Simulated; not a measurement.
# ZnS, r2SCAN: a self-consistent calculation at fixed positions

Program: an electronic-structure code (development build), plane waves with its own PAW datasets. The cell is a known structure type with other elements put in, at an estimated volume. It was generated, and needn't be a real material.

## Input

Lengths are in Å, energies in eV and positions fractional. Keys for the starting density, mixing and convergence are left out.

```yaml
crystal:
  lattice:
    - [0.0, 2.529576, 2.529576]
    - [2.529576, 0.0, 2.529576]
    - [2.529576, 2.529576, 0.0]
  atoms:
    - { symbol: Zn, position: [0.0, 0.0, 0.0] }
    - { symbol: S, position: [0.5, 0.5, 0.5] }
kpoints:
  mp_grid: { grid: [6, 6, 6], shift: [0.0, 0.0, 0.0] }
magnetization:
  spin_polarized: false
scf:
  occupations: { method: fermi_dirac, width: 0.122 }
  lower_state_search: "off"
hamiltonian:
  pseudopotentials: { kind: paw }
  xc: r2scan
basis:
  ecutwfc: 500
```

## Result

- Free energy: -4232.8248 eV per cell, -2116.4124 eV per atom (its zero depends on the PAW datasets)
- Energy extrapolated to zero smearing: -4232.8189 eV per cell
- Valence electrons: 18
- k-points at the start of the run: 16
- Spin: not polarised

Electrons near each atom are the smooth valence density's integral over a sphere (radii in Å: Zn 1.40, S 1.32). The spheres may overlap, only waves up to 11 Å⁻¹ are summed, and the values aren't ionic charges.

| Atom | Electrons |
|---|---|
| Zn 1 | 11.16 |
| S 2 | 5.47 |

Long-wave Fourier components of the smooth valence density, as its integral over the cell times exp(-iG·r), in electrons:

| h k l | d, Å | Re | Im |
|---|---|---|---|
| 0 1 0 | 2.921 | 5.74 | 0.00 |
| 1 0 0 | 2.921 | 5.74 | 0.00 |
| 1 1 1 | 2.921 | 5.74 | 0.00 |
| 0 0 1 | 2.921 | 5.74 | 0.00 |
| 0 1 1 | 2.530 | 9.45 | 0.00 |
| 1 0 1 | 2.530 | 9.45 | 0.00 |
| 1 1 0 | 2.530 | 9.45 | 0.00 |
| 1 2 1 | 1.789 | 6.24 | 0.00 |
| 2 1 1 | 1.789 | 6.24 | 0.00 |
| 0 1 -1 | 1.789 | 6.24 | 0.00 |
| 1 0 -1 | 1.789 | 6.24 | 0.00 |
| 1 1 2 | 1.789 | 6.24 | 0.00 |
| 1 -1 0 | 1.789 | 6.24 | 0.00 |
| 0 2 1 | 1.525 | 5.05 | 0.00 |

This state isn't known to be the ground state.
